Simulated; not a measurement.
# Se4Si4, r2SCAN: a self-consistent calculation at fixed positions

Program: an electronic-structure code (development build), plane waves with its own PAW datasets. The cell is a known structure type with other elements put in, then strained and with its atoms displaced. It was generated, and needn't be a real material.

## Input

Lengths are in Å, energies in eV and positions fractional. Keys for the starting density, mixing and convergence are left out.

```yaml
crystal:
  lattice:
    - [4.776708, 0.114484, 0.004151]
    - [0.114484, 5.060035, -0.045369]
    - [0.004151, -0.045369, 4.961773]
  atoms:
    - { symbol: Se, position: [0.109381, 0.126713, 0.155808] }
    - { symbol: Se, position: [0.379049, 0.811075, 0.596864] }
    - { symbol: Se, position: [0.648641, 0.355931, 0.826746] }
    - { symbol: Se, position: [0.76874, 0.660776, 0.367979] }
    - { symbol: Si, position: [0.828615, 0.810107, 0.759697] }
    - { symbol: Si, position: [0.677241, 0.145441, 0.311287] }
    - { symbol: Si, position: [0.331011, 0.715728, 0.1525] }
    - { symbol: Si, position: [0.247568, 0.265621, 0.657366] }
kpoints:
  mp_grid: { grid: [4, 4, 4], shift: [0.5, 0.0, 0.0] }
magnetization:
  spin_polarized: false
scf:
  occupations: { method: gaussian, width: 0.048 }
  lower_state_search: "off"
hamiltonian:
  pseudopotentials: { kind: paw }
  xc: r2scan
basis:
  ecutwfc: 500
```

## Result

- Free energy: -24458.2193 eV per cell, -3057.2774 eV per atom (its zero depends on the PAW datasets)
- Energy extrapolated to zero smearing: -24458.2171 eV per cell
- Valence electrons: 80
- k-points at the start of the run: 32
- Spin: not polarised

Electrons near each atom are the smooth valence density's integral over a sphere (radii in Å: Se 1.40, Si 1.40). The spheres may overlap, only waves up to 11 Å⁻¹ are summed, and the values aren't ionic charges.

| Atom | Electrons |
|---|---|
| Se 1 | 15.51 |
| Se 2 | 15.80 |
| Se 3 | 15.46 |
| Se 4 | 15.79 |
| Si 5 | 3.82 |
| Si 6 | 3.66 |
| Si 7 | 3.68 |
| Si 8 | 3.63 |

Long-wave Fourier components of the smooth valence density, as its integral over the cell times exp(-iG·r), in electrons:

| h k l | d, Å | Re | Im |
|---|---|---|---|
| 0 1 0 | 5.055 | 0.64 | 3.97 |
| 0 0 1 | 4.961 | -7.11 | -1.29 |
| 1 0 0 | 4.773 | -6.79 | 6.13 |
| 0 1 -1 | 3.574 | -0.91 | -16.4 |
| 1 1 0 | 3.554 | 6.16 | -26.2 |
| 0 1 1 | 3.509 | 3.73 | -29.1 |
| 1 0 1 | 3.444 | 6.49 | -19.2 |
| 1 0 -1 | 3.436 | 9.03 | 16.4 |
| 1 -1 0 | 3.393 | 7.36 | -11.3 |
| 1 1 -1 | 2.904 | 16.2 | -10.8 |
| 1 1 1 | 2.874 | 3.17 | 20.1 |
| 1 -1 1 | 2.819 | 9.56 | -22.6 |
| 1 -1 -1 | 2.782 | 3.17 | 16.6 |
| 0 2 0 | 2.528 | -15.2 | -2.54 |

This state isn't known to be the ground state.
